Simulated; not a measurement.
# Cs2SbAgCl6, PBE with spin-orbit coupling: a self-consistent calculation at fixed positions

Program: an electronic-structure code (development build), plane waves with its own PAW datasets. The cell matches entry 1546185 of the Crystallography Open Database, at 1.006 times its volume per atom.

## Input

Lengths are in Å, energies in eV and positions fractional. Keys for the starting density, mixing and convergence are left out.

```yaml
crystal:
  lattice:
    - [0.0, 5.342589, 5.342589]
    - [5.342589, 0.0, 5.342589]
    - [5.342589, 5.342589, 0.0]
  atoms:
    - { symbol: Cs, position: [0.25, 0.25, 0.25] }
    - { symbol: Cs, position: [0.75, 0.75, 0.75] }
    - { symbol: Sb, position: [0.0, 0.0, 0.0] }
    - { symbol: Ag, position: [0.5, 0.5, 0.5] }
    - { symbol: Cl, position: [0.75373, 0.24627, 0.24627] }
    - { symbol: Cl, position: [0.24627, 0.75373, 0.24627] }
    - { symbol: Cl, position: [0.24627, 0.75373, 0.75373] }
    - { symbol: Cl, position: [0.75373, 0.24627, 0.75373] }
    - { symbol: Cl, position: [0.24627, 0.24627, 0.75373] }
    - { symbol: Cl, position: [0.75373, 0.75373, 0.24627] }
kpoints:
  mp_grid: { grid: [3, 3, 3], shift: [0.0, 0.0, 0.0] }
magnetization:
  noncollinear: true
  spin_orbit: true
scf:
  occupations: { method: fermi_dirac }
hamiltonian:
  pseudopotentials: { kind: paw_fr }
  xc: pbe
basis:
  ecutwfc: 420
```

## Result

- Free energy: -31919.8178 eV per cell, -3191.9818 eV per atom (its zero depends on the PAW datasets)
- Energy extrapolated to zero smearing: -31919.8178 eV per cell
- Valence electrons: 94
- k-points at the start of the run: 4
- Spin: spinor wavefunctions, with every site's spin moment under 0.01 μB

Electrons near each atom are the smooth valence density's integral over a sphere (radii in Å: Cs 1.40, Sb 1.40, Ag 1.40, Cl 1.28). The spheres may overlap, only waves up to 11 Å⁻¹ are summed, and the values aren't ionic charges.

| Atom | Electrons |
|---|---|
| Cs 1 | 6.68 |
| Cs 2 | 6.68 |
| Sb 3 | 12.84 |
| Ag 4 | 17.87 |
| Cl 5 | 6.21 |
| Cl 6 | 6.21 |
| Cl 7 | 6.21 |
| Cl 8 | 6.21 |
| Cl 9 | 6.21 |
| Cl 10 | 6.21 |

Long-wave Fourier components of the smooth valence density, as its integral over the cell times exp(-iG·r), in electrons:

| h k l | d, Å | Re | Im |
|---|---|---|---|
| 0 0 1 | 6.169 | -3.46 | 0.00 |
| 0 1 0 | 6.169 | -3.46 | 0.00 |
| 1 0 0 | 6.169 | -3.46 | 0.00 |
| 1 1 1 | 6.169 | -3.46 | 0.00 |
| 0 1 1 | 5.343 | 27.8 | 0.00 |
| 1 0 1 | 5.343 | 27.8 | 0.00 |
| 1 1 0 | 5.343 | 27.8 | 0.00 |
| 0 1 -1 | 3.778 | 24.2 | 0.00 |
| 1 0 -1 | 3.778 | 24.2 | 0.00 |
| 1 1 2 | 3.778 | 24.2 | 0.00 |
| 1 2 1 | 3.778 | 24.2 | 0.00 |
| 1 -1 0 | 3.778 | 24.2 | 0.00 |
| 2 1 1 | 3.778 | 24.2 | 0.00 |
| 0 1 2 | 3.222 | -4.21 | 0.00 |

This state isn't known to be the ground state.
